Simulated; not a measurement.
# La2Si4C4, PBE: a self-consistent calculation at fixed positions

Program: an electronic-structure code (development build), plane waves with its own PAW datasets. The cell is a known structure type with other elements put in, then strained and with its atoms displaced. It was generated, and needn't be a real material.

## Input

Lengths are in Å, energies in eV and positions fractional. Keys for the starting density, mixing and convergence are left out.

```yaml
crystal:
  lattice:
    - [6.017343, -0.002103, -0.010087]
    - [-0.002103, 6.037161, 0.002496]
    - [-0.007392, 0.001829, 4.420529]
  atoms:
    - { symbol: La, position: [0.022797, 0.006569, 0.01361] }
    - { symbol: La, position: [0.518704, 0.48707, 0.003265] }
    - { symbol: Si, position: [0.374548, 0.844319, 0.497139] }
    - { symbol: Si, position: [0.141318, 0.36897, 0.517313] }
    - { symbol: Si, position: [0.638344, 0.133729, 0.490066] }
    - { symbol: Si, position: [0.868593, 0.634981, 0.504278] }
    - { symbol: C, position: [0.150767, 0.67547, 0.512854] }
    - { symbol: C, position: [0.335411, 0.15544, 0.516164] }
    - { symbol: C, position: [0.839384, 0.347152, 0.488612] }
    - { symbol: C, position: [0.67197, 0.85033, 0.514569] }
kpoints:
  mp_grid: { grid: [3, 3, 4], shift: [0.5, 0.5, 0.5] }
magnetization:
  spin_polarized: false
scf:
  occupations: { method: fermi_dirac }
  lower_state_search: "off"
hamiltonian:
  pseudopotentials: { kind: paw }
  xc: pbe
basis:
  ecutwfc: 420
```

## Result

- Free energy: -16044.1555 eV per cell, -1604.4156 eV per atom (its zero depends on the PAW datasets)
- Energy extrapolated to zero smearing: -16044.0636 eV per cell
- Valence electrons: 54
- k-points at the start of the run: 18
- Spin: not polarised

Electrons near each atom are the smooth valence density's integral over a sphere (radii in Å: La 1.40, Si 1.40, C 1.06). The spheres may overlap, only waves up to 11 Å⁻¹ are summed, and the values aren't ionic charges.

| Atom | Electrons |
|---|---|
| La 1 | 8.23 |
| La 2 | 8.27 |
| Si 3 | 4.78 |
| Si 4 | 4.70 |
| Si 5 | 4.84 |
| Si 6 | 5.07 |
| C 7 | 4.29 |
| C 8 | 4.12 |
| C 9 | 4.21 |
| C 10 | 4.25 |

Long-wave Fourier components of the smooth valence density, as its integral over the cell times exp(-iG·r), in electrons:

| h k l | d, Å | Re | Im |
|---|---|---|---|
| 0 1 0 | 6.037 | 0.13 | -0.54 |
| 1 0 0 | 6.017 | 0.33 | 0.02 |
| 0 0 1 | 4.420 | -8.17 | 0.04 |
| 1 -1 0 | 4.263 | 5.20 | -2.14 |
| 1 1 0 | 4.260 | 5.37 | -1.03 |
| 1 0 -1 | 3.568 | -0.89 | 0.00 |
| 0 1 1 | 3.568 | -0.49 | -1.24 |
| 0 1 -1 | 3.565 | 0.12 | -0.72 |
| 1 0 1 | 3.557 | 0.10 | -0.69 |
| 1 -1 -1 | 3.073 | 13.1 | -0.79 |
| 1 1 -1 | 3.070 | 13.3 | -0.07 |
| 1 1 1 | 3.065 | 12.4 | -2.21 |
| 1 -1 1 | 3.064 | 12.8 | -1.01 |
| 0 2 0 | 3.019 | 3.22 | 0.70 |

This state isn't known to be the ground state.
